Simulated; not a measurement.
# In4Rh4Lu4, PBE: a self-consistent calculation at fixed positions

Program: an electronic-structure code (development build), plane waves with its own PAW datasets. The cell is a known structure type with other elements put in, then strained and with its atoms displaced. It was generated, and needn't be a real material.

## Input

Lengths are in Å, energies in eV and positions fractional. Keys for the starting density, mixing and convergence are left out.

```yaml
crystal:
  lattice:
    - [6.963298, 0.00508, -0.034411]
    - [0.003179, 4.377932, 0.017919]
    - [-0.038278, 0.031846, 7.82719]
  atoms:
    - { symbol: In, position: [0.793309, 0.260912, 0.599082] }
    - { symbol: In, position: [0.700726, 0.728927, 0.111199] }
    - { symbol: In, position: [0.293086, 0.250687, 0.900337] }
    - { symbol: In, position: [0.222315, 0.728154, 0.393417] }
    - { symbol: Rh, position: [0.154947, 0.261533, 0.558809] }
    - { symbol: Rh, position: [0.340868, 0.738206, 0.063746] }
    - { symbol: Rh, position: [0.651486, 0.23444, 0.947137] }
    - { symbol: Rh, position: [0.8363, 0.752941, 0.433918] }
    - { symbol: Lu, position: [0.524302, 0.245607, 0.30313] }
    - { symbol: Lu, position: [0.98678, 0.759974, 0.805468] }
    - { symbol: Lu, position: [0.009165, 0.247569, 0.199869] }
    - { symbol: Lu, position: [0.488551, 0.734528, 0.69974] }
kpoints:
  mp_grid: { grid: [3, 4, 3], shift: [0.0, 0.5, 0.5] }
magnetization:
  spin_polarized: false
scf:
  occupations: { method: fermi_dirac }
  lower_state_search: "off"
hamiltonian:
  pseudopotentials: { kind: paw }
  xc: pbe
basis:
  ecutwfc: 420
```

## Result

- Free energy: -106938.2991 eV per cell, -8911.5249 eV per atom (its zero depends on the PAW datasets)
- Energy extrapolated to zero smearing: -106938.1597 eV per cell
- Valence electrons: 220
- k-points at the start of the run: 18
- Spin: not polarised

Electrons near each atom are the smooth valence density's integral over a sphere (radii in Å: In 1.40, Rh 1.40, Lu 1.40). The spheres may overlap, only waves up to 11 Å⁻¹ are summed, and the values aren't ionic charges.

| Atom | Electrons |
|---|---|
| In 1 | 11.90 |
| In 2 | 11.95 |
| In 3 | 11.91 |
| In 4 | 11.86 |
| Rh 5 | 16.37 |
| Rh 6 | 16.42 |
| Rh 7 | 16.40 |
| Rh 8 | 16.38 |
| Lu 9 | 22.91 |
| Lu 10 | 22.83 |
| Lu 11 | 22.86 |
| Lu 12 | 22.85 |

Long-wave Fourier components of the smooth valence density, as its integral over the cell times exp(-iG·r), in electrons:

| h k l | d, Å | Re | Im |
|---|---|---|---|
| 0 0 1 | 7.827 | 0.35 | -2.94 |
| 1 0 0 | 6.963 | -1.97 | 2.09 |
| 1 0 -1 | 5.228 | -13.0 | -1.89 |
| 1 0 1 | 5.177 | -7.99 | -0.67 |
| 0 1 0 | 4.378 | -3.62 | -0.25 |
| 0 0 2 | 3.913 | -15.1 | 1.03 |
| 0 1 1 | 3.834 | -30.0 | 0.78 |
| 0 1 -1 | 3.808 | 34.7 | 0.64 |
| 1 1 0 | 3.709 | 3.69 | 1.15 |
| 1 -1 0 | 3.704 | 0.75 | 3.98 |
| 2 0 0 | 3.482 | 24.2 | -2.05 |
| 1 0 -2 | 3.426 | -0.73 | -2.22 |
| 1 0 2 | 3.397 | -0.73 | -1.09 |
| 1 -1 -1 | 3.364 | -8.76 | -6.71 |

This state isn't known to be the ground state.
